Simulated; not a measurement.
# La3Br3Ge, a composed functional: a self-consistent calculation at fixed positions

Program: an electronic-structure code (development build), plane waves with its own PAW datasets. The cell is a known structure type with other elements put in, at an estimated volume. It was generated, and needn't be a real material.

## Input

Lengths are in Å, energies in eV and positions fractional. Keys for the starting density, mixing and convergence are left out.

```yaml
crystal:
  lattice:
    - [6.111445, 0.0, 0.0]
    - [0.0, 6.111445, 0.0]
    - [0.0, 0.0, 6.111445]
  atoms:
    - { symbol: La, position: [0.5, 0.5, 0.0] }
    - { symbol: La, position: [0.0, 0.5, 0.5] }
    - { symbol: La, position: [0.5, 0.0, 0.5] }
    - { symbol: Br, position: [0.5, 0.0, 0.0] }
    - { symbol: Br, position: [0.0, 0.5, 0.0] }
    - { symbol: Br, position: [0.0, 0.0, 0.5] }
    - { symbol: Ge, position: [0.5, 0.5, 0.5] }
kpoints:
  mp_grid: { grid: [3, 3, 3], shift: [0.5, 0.5, 0.5] }
magnetization:
  spin_polarized: false
scf:
  occupations: { method: fermi_dirac }
  lower_state_search: "off"
hamiltonian:
  pseudopotentials: { kind: paw }
  xc: { exchange: rpw86, correlation: pbe }
basis:
  ecutwfc: 420
```

## Result

- Free energy: -31710.9789 eV per cell, -4530.1398 eV per atom (its zero depends on the PAW datasets)
- Energy extrapolated to zero smearing: -31710.9216 eV per cell
- Valence electrons: 68
- k-points at the start of the run: 4
- Spin: not polarised

Electrons near each atom are the smooth valence density's integral over a sphere (radii in Å: La 1.40, Br 1.40, Ge 1.40). The spheres may overlap, only waves up to 11 Å⁻¹ are summed, and the values aren't ionic charges.

| Atom | Electrons |
|---|---|
| La 1 | 8.21 |
| La 2 | 8.21 |
| La 3 | 8.21 |
| Br 4 | 6.14 |
| Br 5 | 6.14 |
| Br 6 | 6.14 |
| Ge 7 | 13.07 |

Long-wave Fourier components of the smooth valence density, as the integral over the cell of the density times exp(-iG·r), in electrons:

| h k l | d, Å | Re | Im |
|---|---|---|---|
| 0 0 1 | 6.111 | -15.5 | 0.00 |
| 0 1 0 | 6.111 | -15.5 | 0.00 |
| 1 0 0 | 6.111 | -15.5 | 0.00 |
| 0 1 1 | 4.321 | 0.81 | 0.00 |
| 0 1 -1 | 4.321 | 0.81 | 0.00 |
| 1 0 1 | 4.321 | 0.81 | 0.00 |
| 1 0 -1 | 4.321 | 0.81 | 0.00 |
| 1 1 0 | 4.321 | 0.81 | 0.00 |
| 1 -1 0 | 4.321 | 0.81 | 0.00 |
| 1 1 1 | 3.528 | -6.42 | 0.00 |
| 1 1 -1 | 3.528 | -6.42 | 0.00 |
| 1 -1 1 | 3.528 | -6.42 | 0.00 |
| 1 -1 -1 | 3.528 | -6.42 | 0.00 |
| 0 0 2 | 3.056 | 31.0 | 0.00 |

This state isn't known to be the ground state.
